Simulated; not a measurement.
# Br8Th2, PBE: a self-consistent calculation at fixed positions

Program: an electronic-structure code (development build), plane waves with its own PAW datasets. The cell is a known structure type with other elements put in, at an estimated volume. It was generated, and needn't be a real material.

## Input

Lengths are in Å, energies in eV and positions fractional. Keys for the starting density, mixing and convergence are left out.

```yaml
crystal:
  lattice:
    - [-4.419052, 4.419052, 3.887371]
    - [4.419052, -4.419052, 3.887371]
    - [4.419052, 4.419052, -3.887371]
  atoms:
    - { symbol: Br, position: [0.3625, 0.7992, 0.5633] }
    - { symbol: Br, position: [0.7992, 0.7359, 0.4367] }
    - { symbol: Br, position: [0.7359, 0.7992, 0.9367] }
    - { symbol: Br, position: [0.7992, 0.3625, 0.0633] }
    - { symbol: Br, position: [0.6375, 0.2008, 0.4367] }
    - { symbol: Br, position: [0.2008, 0.6375, 0.9367] }
    - { symbol: Br, position: [0.2641, 0.2008, 0.0633] }
    - { symbol: Br, position: [0.2008, 0.2641, 0.5633] }
    - { symbol: Th, position: [0.875, 0.125, 0.75] }
    - { symbol: Th, position: [0.125, 0.875, 0.25] }
kpoints:
  mp_grid: { grid: [3, 3, 3], shift: [0.5, 0.5, 0.5] }
magnetization:
  spin_polarized: false
scf:
  occupations: { method: fermi_dirac }
  lower_state_search: "off"
hamiltonian:
  pseudopotentials: { kind: paw }
  xc: pbe
basis:
  ecutwfc: 420
```

## Result

- Free energy: -48749.7655 eV per cell, -4874.9765 eV per atom (its zero depends on the PAW datasets)
- Energy extrapolated to zero smearing: -48749.7655 eV per cell
- Valence electrons: 80
- k-points at the start of the run: 6
- Spin: not polarised

Electrons near each atom are the smooth valence density's integral over a sphere (radii in Å: Br 1.40, Th 1.40). The spheres may overlap, only waves up to 11 Å⁻¹ are summed, and the values aren't ionic charges.

| Atom | Electrons |
|---|---|
| Br 1 | 6.15 |
| Br 2 | 6.15 |
| Br 3 | 6.15 |
| Br 4 | 6.15 |
| Br 5 | 6.15 |
| Br 6 | 6.15 |
| Br 7 | 6.15 |
| Br 8 | 6.15 |
| Th 9 | 8.51 |
| Th 10 | 8.51 |

Long-wave Fourier components of the smooth valence density, as its integral over the cell times exp(-iG·r), in electrons:

| h k l | d, Å | Re | Im |
|---|---|---|---|
| 0 1 0 | 5.838 | 10.5 | 0.00 |
| 0 1 -1 | 5.838 | -10.5 | 0.00 |
| 1 0 0 | 5.838 | 10.5 | 0.00 |
| 1 0 -1 | 5.838 | 10.5 | 0.00 |
| 1 -1 1 | 4.419 | -18.7 | 0.00 |
| 1 -1 -1 | 4.419 | 18.7 | 0.00 |
| 0 1 1 | 3.523 | -1.51 | 0.00 |
| 0 1 -2 | 3.523 | 1.51 | 0.00 |
| 1 0 1 | 3.523 | 1.51 | 0.00 |
| 1 0 -2 | 3.523 | 1.51 | 0.00 |
| 1 -2 0 | 3.523 | 1.51 | 0.00 |
| 1 -2 1 | 3.523 | 1.51 | 0.00 |
| 2 -1 0 | 3.523 | 1.51 | 0.00 |
| 2 -1 -1 | 3.523 | -1.51 | 0.00 |

This state isn't known to be the ground state.
